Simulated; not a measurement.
# Si2Se2Zr2, PBE: a self-consistent calculation at fixed positions

Program: an electronic-structure code (development build), plane waves with its own PAW datasets. The cell is a known structure type with other elements put in, at an estimated volume. It was generated, and needn't be a real material.

## Input

Lengths are in Å, energies in eV and positions fractional. Keys for the starting density, mixing and convergence are left out.

```yaml
crystal:
  lattice:
    - [3.588804, 0.0, 0.0]
    - [0.0, 3.588804, 0.0]
    - [0.0, 0.0, 8.261443]
  atoms:
    - { symbol: Si, position: [0.0, 0.0, 0.0] }
    - { symbol: Si, position: [0.5, 0.5, 0.0] }
    - { symbol: Se, position: [0.0, 0.5, 0.636] }
    - { symbol: Se, position: [0.5, 0.0, 0.364] }
    - { symbol: Zr, position: [0.0, 0.5, 0.225] }
    - { symbol: Zr, position: [0.5, 0.0, 0.775] }
kpoints:
  mp_grid: { grid: [5, 5, 2], shift: [0.5, 0.5, 0.0] }
magnetization:
  spin_polarized: false
scf:
  occupations: { method: fermi_dirac }
  lower_state_search: "off"
hamiltonian:
  pseudopotentials: { kind: paw }
  xc: pbe
basis:
  ecutwfc: 420
```

## Result

- Free energy: -20582.5851 eV per cell, -3430.4308 eV per atom (its zero depends on the PAW datasets)
- Energy extrapolated to zero smearing: -20582.5569 eV per cell
- Valence electrons: 64
- k-points at the start of the run: 12
- Spin: not polarised

Electrons near each atom are the smooth valence density's integral over a sphere (radii in Å: Si 1.40, Se 1.40, Zr 1.40). The spheres may overlap, only waves up to 11 Å⁻¹ are summed, and the values aren't ionic charges.

| Atom | Electrons |
|---|---|
| Si 1 | 3.89 |
| Si 2 | 3.89 |
| Se 3 | 15.10 |
| Se 4 | 15.10 |
| Zr 5 | 10.31 |
| Zr 6 | 10.31 |

Long-wave Fourier components of the smooth valence density, as its integral over the cell times exp(-iG·r), in electrons:

| h k l | d, Å | Re | Im |
|---|---|---|---|
| 0 0 1 | 8.261 | -9.58 | 0.00 |
| 0 0 2 | 4.131 | -14.6 | 0.00 |
| 0 1 1 | 3.292 | 0.00 | -4.43 |
| 0 1 -1 | 3.292 | 0.00 | 4.43 |
| 1 0 1 | 3.292 | 0.00 | 4.43 |
| 1 0 -1 | 3.292 | 0.00 | -4.43 |
| 0 0 3 | 2.754 | 13.8 | 0.00 |
| 0 1 2 | 2.709 | 0.00 | 23.5 |
| 0 1 -2 | 2.709 | 0.00 | -23.5 |
| 1 0 2 | 2.709 | 0.00 | -23.5 |
| 1 0 -2 | 2.709 | 0.00 | 23.5 |
| 1 1 0 | 2.538 | -27.5 | 0.00 |
| 1 -1 0 | 2.538 | -27.5 | 0.00 |
| 1 1 1 | 2.426 | 11.7 | 0.00 |

This state isn't known to be the ground state.
